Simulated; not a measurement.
# YSi2Pt2, RPBE: a self-consistent calculation at fixed positions

Program: an electronic-structure code (development build), plane waves with its own PAW datasets. The cell is strained, with displaced atoms. It was generated, and needn't be a real material.

## Input

Lengths are in Å, energies in eV and positions fractional. Keys for the starting density, mixing and convergence are left out.

```yaml
crystal:
  lattice:
    - [-0.082094, 4.247838, 0.032768]
    - [4.099752, -0.082094, 0.034711]
    - [1.967893, 2.044228, -5.12291]
  atoms:
    - { symbol: "Y", position: [0.995792, 0.99199, 0.005226] }
    - { symbol: Si, position: [0.371185, 0.383875, 0.255394] }
    - { symbol: Si, position: [0.617998, 0.625501, 0.746049] }
    - { symbol: Pt, position: [0.742412, 0.249878, 0.494814] }
    - { symbol: Pt, position: [0.246701, 0.76979, 0.494437] }
kpoints:
  mp_grid: { grid: [5, 5, 4], shift: [0.0, 0.5, 0.0] }
magnetization:
  spin_polarized: false
scf:
  occupations: { method: methfessel_paxton, width: 0.044 }
  lower_state_search: "off"
hamiltonian:
  pseudopotentials: { kind: paw }
  xc: rpbe
basis:
  ecutwfc: 420
```

## Result

- Free energy: -30211.5869 eV per cell, -6042.3174 eV per atom (its zero depends on the PAW datasets)
- Energy extrapolated to zero smearing: -30211.5868 eV per cell
- Valence electrons: 55
- k-points at the start of the run: 51
- Spin: not polarised

Electrons near each atom are the smooth valence density's integral over a sphere (radii in Å: Y 1.40, Si 1.40, Pt 1.40). The spheres may overlap, only waves up to 11 Å⁻¹ are summed, and the values aren't ionic charges.

| Atom | Electrons |
|---|---|
| Y 1 | 8.78 |
| Si 2 | 3.80 |
| Si 3 | 3.69 |
| Pt 4 | 17.25 |
| Pt 5 | 17.25 |

Long-wave Fourier components of the smooth valence density, as its integral over the cell times exp(-iG·r), in electrons:

| h k l | d, Å | Re | Im |
|---|---|---|---|
| 0 0 1 | 5.156 | -22.0 | -1.29 |
| 1 0 0 | 3.947 | 3.71 | 0.07 |
| 1 0 1 | 3.904 | 4.52 | -0.10 |
| 0 1 0 | 3.830 | 5.62 | 0.32 |
| 0 1 1 | 3.786 | 2.59 | 0.25 |
| 1 -1 0 | 3.008 | -14.4 | -2.09 |
| 1 1 1 | 2.891 | -14.2 | 0.09 |
| 1 0 -1 | 2.692 | 5.88 | 0.31 |
| 0 1 -1 | 2.655 | 4.19 | 0.47 |
| 1 0 2 | 2.651 | 5.26 | -0.18 |
| 0 1 2 | 2.612 | 6.43 | -0.10 |
| 1 -1 1 | 2.599 | 22.8 | 2.17 |
| 1 -1 -1 | 2.597 | 22.8 | 1.20 |
| 0 0 2 | 2.578 | 21.4 | 0.98 |

This state isn't known to be the ground state.
